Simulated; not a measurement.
# Os2Zn, a composed functional: a self-consistent calculation at fixed positions

Program: an electronic-structure code (development build), plane waves with its own PAW datasets. The cell is a known structure type with other elements put in, at an estimated volume. It was generated, and needn't be a real material.

## Input

Lengths are in Å, energies in eV and positions fractional. Keys for the starting density, mixing and convergence are left out.

```yaml
crystal:
  lattice:
    - [3.034418, 0.0, 0.0]
    - [-1.517209, 2.627889, 0.0]
    - [0.0, 0.0, 4.945999]
  atoms:
    - { symbol: Os, position: [0.33333, 0.66667, 0.261] }
    - { symbol: Os, position: [0.66667, 0.33333, 0.796] }
    - { symbol: Zn, position: [0.0, 0.0, 0.028] }
kpoints:
  mp_grid: { grid: [7, 7, 4], shift: [0.0, 0.0, 0.5] }
magnetization:
  spin_polarized: false
scf:
  occupations: { method: cold, width: 0.0379 }
  lower_state_search: "off"
hamiltonian:
  pseudopotentials: { kind: paw }
  xc: { exchange: r2scan, correlation: pbe }
basis:
  ecutwfc: 500
```

## Result

- Free energy: -26105.2216 eV per cell, -8701.7405 eV per atom (its zero depends on the PAW datasets)
- Energy extrapolated to zero smearing: -26105.2222 eV per cell
- Valence electrons: 44
- k-points at the start of the run: 24
- Spin: not polarised

Electrons near each atom are the smooth valence density's integral over a sphere (radii in Å: Os 1.40, Zn 1.40). The spheres may overlap, only waves up to 11 Å⁻¹ are summed, and the values aren't ionic charges.

| Atom | Electrons |
|---|---|
| Os 1 | 15.53 |
| Os 2 | 15.54 |
| Zn 3 | 15.15 |

Long-wave Fourier components of the smooth valence density, as its integral over the cell times exp(-iG·r), in electrons:

| h k l | d, Å | Re | Im |
|---|---|---|---|
| 0 0 1 | 4.946 | 13.0 | -2.31 |
| 0 1 0 | 2.628 | -0.03 | 0.00 |
| 1 0 0 | 2.628 | -0.03 | 0.00 |
| 1 -1 0 | 2.628 | -0.03 | 0.00 |
| 0 0 2 | 2.473 | -6.13 | 2.34 |
| 0 1 1 | 2.321 | 17.4 | -3.13 |
| 0 1 -1 | 2.321 | -4.90 | -0.91 |
| 1 0 1 | 2.321 | -4.90 | 0.91 |
| 1 0 -1 | 2.321 | 17.4 | 3.13 |
| 1 -1 1 | 2.321 | 17.4 | -3.13 |
| 1 -1 -1 | 2.321 | -4.90 | -0.91 |
| 0 1 2 | 1.801 | 10.7 | -3.97 |
| 0 1 -2 | 1.801 | 7.62 | 2.82 |
| 1 0 2 | 1.801 | 7.62 | -2.82 |

This state isn't known to be the ground state.
